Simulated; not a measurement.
# I2Bi2F2Ca2, r2SCAN: a self-consistent calculation at fixed positions

Program: an electronic-structure code (development build), plane waves with its own PAW datasets. The cell is a known structure type with other elements put in, at an estimated volume. It was generated, and needn't be a real material.

## Input

Lengths are in Å, energies in eV and positions fractional. Keys for the starting density, mixing and convergence are left out.

```yaml
crystal:
  lattice:
    - [3.075362, 3.075362, 0.0]
    - [3.075362, -3.075362, 0.0]
    - [0.0, 0.0, -15.59484]
  atoms:
    - { symbol: I, position: [0.25, 0.25, 0.0] }
    - { symbol: I, position: [0.75, 0.75, 0.0] }
    - { symbol: Bi, position: [0.25, 0.75, 0.9051] }
    - { symbol: Bi, position: [0.75, 0.25, 0.0949] }
    - { symbol: F, position: [0.25, 0.25, 0.5] }
    - { symbol: F, position: [0.75, 0.75, 0.5] }
    - { symbol: Ca, position: [0.25, 0.75, 0.5994] }
    - { symbol: Ca, position: [0.75, 0.25, 0.4006] }
kpoints:
  mp_grid: { grid: [4, 4, 2], shift: [0.5, 0.5, 0.0] }
magnetization:
  spin_polarized: false
scf:
  occupations: { method: fermi_dirac }
  lower_state_search: "off"
hamiltonian:
  pseudopotentials: { kind: paw }
  xc: r2scan
basis:
  ecutwfc: 500
```

## Result

- Free energy: -45132.3752 eV per cell, -5641.5469 eV per atom (its zero depends on the PAW datasets)
- Energy extrapolated to zero smearing: -45132.2758 eV per cell
- Valence electrons: 98
- k-points at the start of the run: 6
- Spin: not polarised

Electrons near each atom are the smooth valence density's integral over a sphere (radii in Å: I 1.40, Bi 1.40, F 0.96, Ca 1.40). The spheres may overlap, only waves up to 11 Å⁻¹ are summed, and the values aren't ionic charges.

| Atom | Electrons |
|---|---|
| I 1 | 15.68 |
| I 2 | 15.68 |
| Bi 3 | 13.19 |
| Bi 4 | 13.19 |
| F 5 | 6.68 |
| F 6 | 6.68 |
| Ca 7 | 8.15 |
| Ca 8 | 8.15 |

Long-wave Fourier components of the smooth valence density, as its integral over the cell times exp(-iG·r), in electrons:

| h k l | d, Å | Re | Im |
|---|---|---|---|
| 0 0 1 | 15.595 | 27.7 | 0.00 |
| 0 0 2 | 7.797 | 59.9 | 0.00 |
| 0 0 3 | 5.198 | 14.1 | 0.00 |
| 0 1 1 | 4.189 | -19.6 | 0.00 |
| 0 1 -1 | 4.189 | 19.6 | 0.00 |
| 1 0 1 | 4.189 | 19.6 | 0.00 |
| 1 0 -1 | 4.189 | -19.6 | 0.00 |
| 0 0 4 | 3.899 | 12.1 | 0.00 |
| 0 1 2 | 3.798 | -5.83 | 0.00 |
| 0 1 -2 | 3.798 | 5.83 | 0.00 |
| 1 0 2 | 3.798 | 5.83 | 0.00 |
| 1 0 -2 | 3.798 | -5.83 | 0.00 |
| 0 1 3 | 3.336 | -28.5 | 0.00 |
| 0 1 -3 | 3.336 | 28.5 | 0.00 |

This state isn't known to be the ground state.
